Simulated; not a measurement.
# VF3K, r2SCAN0: a self-consistent calculation at fixed positions

Program: an electronic-structure code (development build), plane waves with its own PAW datasets. The cell is strained, with displaced atoms. It was generated, and needn't be a real material.

## Input

Lengths are in Å, energies in eV and positions fractional. Keys for the starting density, mixing and convergence are left out.

```yaml
crystal:
  lattice:
    - [4.09668, 0.049762, 0.013949]
    - [0.049762, 4.168536, -0.011608]
    - [0.013949, -0.011608, 4.262592]
  atoms:
    - { symbol: V, position: [0.507632, 0.524809, 0.512229], spin: 2.0 }
    - { symbol: F, position: [0.5093, 0.473148, 0.998902] }
    - { symbol: F, position: [0.966211, 0.532079, 0.542846] }
    - { symbol: F, position: [0.483223, 0.975266, 0.515776] }
    - { symbol: K, position: [0.022915, 0.020519, 0.003163] }
kpoints:
  mp_grid: { grid: [3, 3, 3], shift: [0, 0, 0] }
magnetization:
  spin_polarized: true
scf:
  occupations: { method: fermi_dirac }
hamiltonian:
  pseudopotentials: { kind: paw }
  xc: r2scan0
basis:
  ecutwfc: 500
```

## Result

The hybrid ran on the mesh above. Its free energy and density were then corrected to a 5×4×4 mesh, by adding the change that an r2SCAN run showed between the two meshes.

- Free energy: -6893.0210 eV per cell, -1378.6042 eV per atom (its zero depends on the PAW datasets)
- Valence electrons: 43
- k-points at the start of the run: 14
- Spin: collinear
- Total spin moment of the cell: about 3.0 μB

Electrons near each atom are the smooth valence density's integral over a sphere (radii in Å: V 1.40, F 0.96, K 1.40). The spheres may overlap, only waves up to 11 Å⁻¹ are summed, and the values aren't ionic charges. The spin moments are the program's own, from other spheres that don't overlap.

| Atom | Electrons | Spin moment, μB |
|---|---|---|
| V 1 | 12.51 | 2.11 |
| F 2 | 6.77 | 0.02 |
| F 3 | 6.82 | 0.04 |
| F 4 | 6.81 | 0.04 |
| K 5 | 7.82 | 0.00 |

Long-wave Fourier components of the smooth valence density, as its integral over the cell times exp(-iG·r), in electrons:

| h k l | d, Å | Re | Im |
|---|---|---|---|
| 0 0 1 | 4.263 | -9.66 | 3.01 |
| 0 1 0 | 4.168 | -9.70 | 1.91 |
| 1 0 0 | 4.096 | -10.0 | 0.60 |
| 0 1 -1 | 2.988 | 8.03 | -3.15 |
| 0 1 1 | 2.972 | 7.01 | -6.48 |
| 1 0 1 | 2.963 | 7.67 | -1.22 |
| 1 1 0 | 2.957 | 7.56 | -3.92 |
| 1 0 -1 | 2.943 | 8.22 | -1.46 |
| 1 -1 0 | 2.887 | 7.88 | -2.35 |
| 1 1 1 | 2.431 | 11.2 | 0.97 |
| 1 1 -1 | 2.429 | 10.8 | 3.48 |
| 1 -1 1 | 2.400 | 11.0 | -1.44 |
| 1 -1 -1 | 2.381 | 10.1 | 0.86 |
| 0 0 2 | 2.131 | 21.8 | -4.08 |

This state isn't known to be the ground state. A hybrid can settle in a wrong state on a partly filled d or f shell, so these values are doubtful.
